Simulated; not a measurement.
# Zr2, r2SCAN: a self-consistent calculation at fixed positions

Program: an electronic-structure code (development build), plane waves with its own PAW datasets. The cell is a known structure type with other elements put in, then strained and with its atoms displaced. It was generated, and needn't be a real material.

## Input

Lengths are in Å, energies in eV and positions fractional. Keys for the starting density, mixing and convergence are left out.

```yaml
crystal:
  lattice:
    - [1.558544, 2.65525, 0.008275]
    - [-1.523952, 2.635279, -0.00194]
    - [0.016142, 0.00578, 4.808702]
  atoms:
    - { symbol: Zr, position: [0.365124, 0.303263, 0.233263] }
    - { symbol: Zr, position: [0.707526, 0.641441, 0.726426] }
kpoints:
  mp_grid: { grid: [7, 7, 4], shift: [0.5, 0.0, 0.5] }
magnetization:
  spin_polarized: false
scf:
  occupations: { method: fermi_dirac, width: 0.0712 }
  lower_state_search: "off"
hamiltonian:
  pseudopotentials: { kind: paw }
  xc: r2scan
basis:
  ecutwfc: 500
```

## Result

- Free energy: -8389.5553 eV per cell, -4194.7776 eV per atom (its zero depends on the PAW datasets)
- Energy extrapolated to zero smearing: -8389.5450 eV per cell
- Valence electrons: 24
- k-points at the start of the run: 98
- Spin: not polarised

Electrons near each atom are the smooth valence density's integral over a sphere (radii in Å: Zr 1.40). The spheres may overlap, only waves up to 11 Å⁻¹ are summed, and the values aren't ionic charges.

| Atom | Electrons |
|---|---|
| Zr 1 | 10.34 |
| Zr 2 | 10.34 |

Long-wave Fourier components of the smooth valence density, as its integral over the cell times exp(-iG·r), in electrons:

| h k l | d, Å | Re | Im |
|---|---|---|---|
| 0 0 1 | 4.809 | -0.38 | -0.05 |
| 1 0 0 | 2.678 | -4.77 | 1.11 |
| 0 1 0 | 2.648 | -4.87 | -0.85 |
| 1 1 0 | 2.645 | -5.43 | 0.30 |
| 0 0 2 | 2.404 | -8.45 | -2.19 |
| 1 0 1 | 2.347 | -7.21 | 0.74 |
| 1 0 -1 | 2.333 | 6.90 | -2.56 |
| 0 1 -1 | 2.324 | 7.25 | 0.34 |
| 1 1 1 | 2.320 | 6.98 | 0.50 |
| 1 1 -1 | 2.315 | -6.67 | 1.22 |
| 0 1 1 | 2.315 | -6.72 | -2.08 |
| 1 0 2 | 1.795 | 2.63 | 0.07 |
| 0 1 -2 | 1.784 | 2.30 | -0.18 |
| 1 0 -2 | 1.783 | 1.98 | -1.04 |

This state isn't known to be the ground state.
